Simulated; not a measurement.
# Pt10Ce2, PBE +U: a self-consistent calculation at fixed positions

Program: an electronic-structure code (development build), plane waves with its own PAW datasets. The cell is strained, with displaced atoms. It was generated, and needn't be a real material.

## Input

Lengths are in Å, energies in eV and positions fractional. Keys for the starting density, mixing and convergence are left out.

```yaml
crystal:
  lattice:
    - [5.372391, 0.000524, -0.071429]
    - [-2.744044, 4.748088, 4.55924]
    - [2.627441, -4.668806, 4.403691]
  atoms:
    - { symbol: Pt, position: [0.488262, 0.256222, 0.248897] }
    - { symbol: Pt, position: [0.494538, 0.735042, 0.73857] }
    - { symbol: Pt, position: [0.471703, 0.504458, 0.013371] }
    - { symbol: Pt, position: [0.53647, 0.992014, 0.49638] }
    - { symbol: Pt, position: [0.986013, 0.490666, 0.998127] }
    - { symbol: Pt, position: [0.025905, 0.005875, 0.512655] }
    - { symbol: Ce, position: [0.97394, 0.964674, 0.008488], spin: 1.0 }
    - { symbol: Ce, position: [0.005196, 0.48233, 0.464818], spin: 1.0 }
    - { symbol: Pt, position: [0.330182, 0.790524, 0.168002] }
    - { symbol: Pt, position: [0.277469, 0.310116, 0.7098] }
    - { symbol: Pt, position: [0.657604, 0.682118, 0.371935] }
    - { symbol: Pt, position: [0.697559, 0.172315, 0.830452] }
kpoints:
  mp_grid: { grid: [4, 3, 3], shift: [0.0, 0.0, 0.0] }
magnetization:
  spin_polarized: true
scf:
  occupations: { method: fermi_dirac }
hamiltonian:
  pseudopotentials: { kind: paw }
  xc: pbe
  hubbard:
    sites: [{ species: Ce, l: f, u_eff: 5.35 }]
    projectors: all-electron-ortho-atomic
basis:
  ecutwfc: 420
```

## Result

- Free energy: -138385.6930 eV per cell, -11532.1411 eV per atom (its zero depends on the PAW datasets)
- Energy extrapolated to zero smearing: -138385.5384 eV per cell
- Valence electrons: 204
- k-points at the start of the run: 19
- Spin: collinear

Electrons near each atom are the smooth valence density's integral over a sphere (radii in Å: Pt 1.40, Ce 1.40). The spheres may overlap, only waves up to 11 Å⁻¹ are summed, and the values aren't ionic charges. The spin moments are the program's own, from other spheres that don't overlap.

| Atom | Electrons | Spin moment, μB |
|---|---|---|
| Pt 1 | 16.98 | 0.00 |
| Pt 2 | 17.21 | -0.01 |
| Pt 3 | 17.26 | -0.01 |
| Pt 4 | 17.15 | -0.01 |
| Pt 5 | 17.22 | -0.01 |
| Pt 6 | 17.15 | -0.01 |
| Ce 7 | 9.24 | 0.98 |
| Ce 8 | 9.27 | 0.98 |
| Pt 9 | 17.21 | -0.01 |
| Pt 10 | 17.16 | -0.01 |
| Pt 11 | 17.29 | -0.01 |
| Pt 12 | 17.09 | -0.01 |

Long-wave Fourier components of the smooth valence density, as its integral over the cell times exp(-iG·r), in electrons:

| h k l | d, Å | Re | Im |
|---|---|---|---|
| 0 1 0 | 6.549 | -3.29 | 1.73 |
| 0 0 1 | 6.434 | -0.29 | 1.15 |
| 0 1 -1 | 4.708 | -49.1 | -8.58 |
| 1 0 0 | 4.667 | -35.2 | -2.03 |
| 1 -1 1 | 4.664 | -41.1 | 1.99 |
| 1 -1 0 | 4.661 | 2.83 | 16.4 |
| 1 0 1 | 4.554 | 0.46 | 0.90 |
| 0 1 1 | 4.480 | -14.7 | -0.02 |
| 1 -2 1 | 3.327 | 3.45 | -8.55 |
| 1 0 -1 | 3.298 | 2.06 | -9.52 |
| 1 1 0 | 3.289 | 0.93 | -1.80 |
| 1 -2 0 | 3.283 | 17.4 | -2.24 |
| 0 2 0 | 3.275 | 0.18 | -1.64 |
| 1 -1 2 | 3.258 | 1.28 | -1.85 |

This state isn't known to be the ground state. An open f shell has many self-consistent states, and a run often ends in a higher one.
